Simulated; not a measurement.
# K16F15, r2SCAN: a self-consistent calculation at fixed positions

Program: an electronic-structure code (development build), plane waves with its own PAW datasets. The cell is a crystal's, with a point defect. It was generated, and needn't be a real material.

## Input

Lengths are in Å, energies in eV and positions fractional. Keys for the starting density, mixing and convergence are left out.

```yaml
crystal:
  lattice:
    - [-5.35115343, 5.35115343, 5.35115343]
    - [5.35115343, -5.35115343, 5.35115343]
    - [5.35115343, 5.35115343, -5.35115343]
  atoms:
    - { symbol: K, position: [0.990429712, 0.990429712, 0.0], spin: 0.1667 }
    - { symbol: K, position: [0.990429712, 0.25, 0.740429712], spin: 0.1667 }
    - { symbol: K, position: [0.0, 0.5, 0.5] }
    - { symbol: K, position: [0.0, 0.75, 0.25] }
    - { symbol: K, position: [0.25, 0.990429712, 0.740429712], spin: 0.1667 }
    - { symbol: K, position: [0.25, 0.25, 0.5] }
    - { symbol: K, position: [0.25, 0.509570288, 0.259570288], spin: 0.1667 }
    - { symbol: K, position: [0.25, 0.75, 0.0] }
    - { symbol: K, position: [0.5, 0.0, 0.5] }
    - { symbol: K, position: [0.509570288, 0.25, 0.259570288], spin: 0.1667 }
    - { symbol: K, position: [0.509570288, 0.509570288, 0.0], spin: 0.1667 }
    - { symbol: K, position: [0.5, 0.75, 0.75] }
    - { symbol: K, position: [0.75, 0.0, 0.25] }
    - { symbol: K, position: [0.75, 0.25, 0.0] }
    - { symbol: K, position: [0.75, 0.5, 0.75] }
    - { symbol: K, position: [0.75, 0.75, 0.5] }
    - { symbol: F, position: [0.5, 0.5, 0.5] }
    - { symbol: F, position: [0.5, 0.75, 0.25] }
    - { symbol: F, position: [0.5, 0.0, 0.0] }
    - { symbol: F, position: [0.5, 0.25, 0.75] }
    - { symbol: F, position: [0.75, 0.5, 0.25] }
    - { symbol: F, position: [0.75, 0.75, 0.0] }
    - { symbol: F, position: [0.75, 0.0, 0.75] }
    - { symbol: F, position: [0.75, 0.25, 0.5] }
    - { symbol: F, position: [0.0, 0.5, 0.0] }
    - { symbol: F, position: [0.0, 0.75, 0.75] }
    - { symbol: F, position: [0.0, 0.0, 0.5] }
    - { symbol: F, position: [0.0, 0.25, 0.25] }
    - { symbol: F, position: [0.25, 0.5, 0.75] }
    - { symbol: F, position: [0.25, 0.75, 0.5] }
    - { symbol: F, position: [0.25, 0.0, 0.25] }
kpoints:
  mp_grid: { grid: [3, 3, 3], shift: [0.0, 0.0, 0.0] }
magnetization:
  spin_polarized: true
scf:
  occupations: { method: fermi_dirac, width: 0.0244 }
hamiltonian:
  pseudopotentials: { kind: paw }
  xc: r2scan
basis:
  ecutwfc: 500
```

## Result

- Free energy: -36869.6093 eV per cell, -1189.3422 eV per atom (its zero depends on the PAW datasets)
- Energy extrapolated to zero smearing: -36869.6093 eV per cell
- Valence electrons: 249
- k-points at the start of the run: 4
- Spin: collinear

Electrons near each atom are the smooth valence density's integral over a sphere (radii in Å: K 1.40, F 0.96). The spheres may overlap, only waves up to 11 Å⁻¹ are summed, and the values aren't ionic charges. The spin moments are the program's own, from other spheres that don't overlap.

| Atom | Electrons | Spin moment, μB |
|---|---|---|
| K 1 | 7.87 | 0.01 |
| K 2 | 7.87 | 0.01 |
| K 3 | 7.86 | 0.00 |
| K 4 | 7.86 | 0.00 |
| K 5 | 7.87 | 0.01 |
| K 6 | 7.86 | 0.00 |
| K 7 | 7.87 | 0.01 |
| K 8 | 7.86 | 0.00 |
| K 9 | 7.86 | 0.00 |
| K 10 | 7.87 | 0.01 |
| K 11 | 7.87 | 0.01 |
| K 12 | 7.86 | 0.00 |
| K 13 | 7.86 | 0.00 |
| K 14 | 7.86 | 0.00 |
| K 15 | 7.86 | 0.00 |
| K 16 | 7.86 | 0.00 |
| F 17 | 6.72 | 0.00 |
| F 18 | 6.72 | 0.00 |
| F 19 | 6.72 | 0.00 |
| F 20 | 6.72 | 0.00 |
| F 21 | 6.72 | 0.00 |
| F 22 | 6.73 | 0.00 |
| F 23 | 6.72 | 0.00 |
| F 24 | 6.73 | 0.00 |
| F 25 | 6.72 | 0.00 |
| F 26 | 6.72 | 0.00 |
| F 27 | 6.72 | 0.00 |
| F 28 | 6.72 | 0.00 |
| F 29 | 6.72 | 0.00 |
| F 30 | 6.73 | 0.00 |
| F 31 | 6.72 | 0.00 |

Long-wave Fourier components of the smooth valence density, as its integral over the cell times exp(-iG·r), in electrons:

| h k l | d, Å | Re | Im |
|---|---|---|---|
| 0 0 1 | 7.568 | -8.65 | 0.00 |
| 0 1 0 | 7.568 | 0.00 | 8.65 |
| 0 1 -1 | 7.568 | 0.00 | 8.65 |
| 1 0 0 | 7.568 | 0.00 | 8.65 |
| 1 0 -1 | 7.568 | 0.00 | 8.65 |
| 1 -1 0 | 7.568 | -8.65 | 0.00 |
| 1 -1 -1 | 5.351 | -6.48 | 0.00 |
| 1 1 -1 | 5.351 | 6.48 | 0.00 |
| 1 -1 1 | 5.351 | -6.48 | 0.00 |
| 2 -1 -1 | 4.369 | 0.00 | 7.78 |
| 0 1 1 | 4.369 | 0.00 | 7.78 |
| 0 1 -2 | 4.369 | 0.00 | 7.78 |
| 0 2 -1 | 4.369 | 7.78 | 0.00 |
| 1 0 1 | 4.369 | 0.00 | 7.78 |

This state isn't known to be the ground state.
